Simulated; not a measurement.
# Bi4O12Ni4, PBE +U: a self-consistent calculation at fixed positions

Program: an electronic-structure code (development build), plane waves with its own PAW datasets. The cell is a known structure type with other elements put in, at an estimated volume. It was generated, and needn't be a real material.

## Input

Lengths are in Å, energies in eV and positions fractional. Keys for the starting density, mixing and convergence are left out.

```yaml
crystal:
  lattice:
    - [2.65370234, 4.59634214, 0.0]
    - [-5.30740469, 9.19268427, 0.0]
    - [0.0, -3.06422809, 4.4079277]
  atoms:
    - { symbol: Bi, position: [0.0, 0.0, 0.0] }
    - { symbol: Bi, position: [0.0, 0.5, 0.0] }
    - { symbol: Bi, position: [0.5, 0.25, 0.5] }
    - { symbol: Bi, position: [0.5, 0.75, 0.5] }
    - { symbol: O, position: [0.4907, 0.2177, 0.8743] }
    - { symbol: O, position: [0.4907, 0.7177, 0.8743] }
    - { symbol: O, position: [0.9482, 0.24535, 0.8743] }
    - { symbol: O, position: [0.9482, 0.74535, 0.8743] }
    - { symbol: O, position: [0.4354, 0.4741, 0.8743] }
    - { symbol: O, position: [0.4354, 0.9741, 0.8743] }
    - { symbol: O, position: [0.4482, 0.4677, 0.3743] }
    - { symbol: O, position: [0.4482, 0.9677, 0.3743] }
    - { symbol: O, position: [0.9354, 0.49535, 0.3743] }
    - { symbol: O, position: [0.9354, 0.99535, 0.3743] }
    - { symbol: O, position: [0.9907, 0.2241, 0.3743] }
    - { symbol: O, position: [0.9907, 0.7241, 0.3743] }
    - { symbol: Ni, position: [0.2222, 0.1111, 0.6666], spin: 2.0 }
    - { symbol: Ni, position: [0.2222, 0.6111, 0.6666], spin: 2.0 }
    - { symbol: Ni, position: [0.7222, 0.3611, 0.1666], spin: 2.0 }
    - { symbol: Ni, position: [0.7222, 0.8611, 0.1666], spin: -2.0 }
kpoints:
  mp_grid: { grid: [4, 2, 4], shift: [0.0, 0.5, 0.5] }
magnetization:
  spin_polarized: true
scf:
  occupations: { method: fermi_dirac, width: 0.0914 }
hamiltonian:
  pseudopotentials: { kind: paw }
  xc: pbe
  hubbard:
    projectors: all-electron-ortho-atomic
    sites: [{ species: Ni, l: d, u_eff: 1.5 }]
basis:
  ecutwfc: 420
```

## Result

- Free energy: -79738.6222 eV per cell, -3986.9311 eV per atom (its zero depends on the PAW datasets)
- Energy extrapolated to zero smearing: -79738.5771 eV per cell
- Valence electrons: 204
- k-points at the start of the run: 16
- Spin: collinear

Electrons near each atom are the smooth valence density's integral over a sphere (radii in Å: Bi 1.40, O 0.95, Ni 1.38). The spheres may overlap, only waves up to 11 Å⁻¹ are summed, and the values aren't ionic charges. The spin moments are the program's own, from other spheres that don't overlap.

| Atom | Electrons | Spin moment, μB |
|---|---|---|
| Bi 1 | 12.74 | 0.00 |
| Bi 2 | 12.74 | 0.00 |
| Bi 3 | 12.74 | 0.00 |
| Bi 4 | 12.74 | 0.00 |
| O 5 | 5.72 | -0.02 |
| O 6 | 5.72 | 0.02 |
| O 7 | 5.72 | -0.01 |
| O 8 | 5.72 | 0.01 |
| O 9 | 5.71 | -0.03 |
| O 10 | 5.71 | 0.03 |
| O 11 | 5.72 | -0.02 |
| O 12 | 5.72 | 0.02 |
| O 13 | 5.71 | -0.02 |
| O 14 | 5.72 | 0.02 |
| O 15 | 5.72 | 0.00 |
| O 16 | 5.72 | 0.00 |
| Ni 17 | 18.99 | -0.41 |
| Ni 18 | 18.99 | 0.41 |
| Ni 19 | 18.98 | 0.79 |
| Ni 20 | 18.98 | -0.79 |

Long-wave Fourier components of the smooth valence density, as the integral over the cell of the density times exp(-iG·r), in electrons:

| h k l | d, Å | Re | Im |
|---|---|---|---|
| 1 0 0 | 4.342 | 0.01 | 0.01 |
| 0 2 0 | 4.342 | -0.03 | 0.00 |
| 1 2 -1 | 4.342 | 0.02 | -0.01 |
| 1 0 -1 | 3.774 | -32.5 | 31.9 |
| 0 2 -1 | 3.774 | -32.5 | 31.9 |
| 1 2 0 | 3.774 | -32.5 | -31.9 |
| 0 2 1 | 2.684 | 56.9 | 20.0 |
| 1 0 1 | 2.684 | 56.9 | 20.0 |
| 1 2 -2 | 2.684 | 56.9 | -20.0 |
| 1 -2 0 | 2.654 | 61.1 | 0.00 |
| 2 2 -1 | 2.654 | 61.1 | 0.00 |
| 1 4 -1 | 2.654 | 61.1 | -0.01 |
| 1 0 -2 | 2.292 | -0.01 | -0.02 |
| 1 -2 -1 | 2.273 | -6.94 | -6.83 |

This state isn't known to be the ground state.
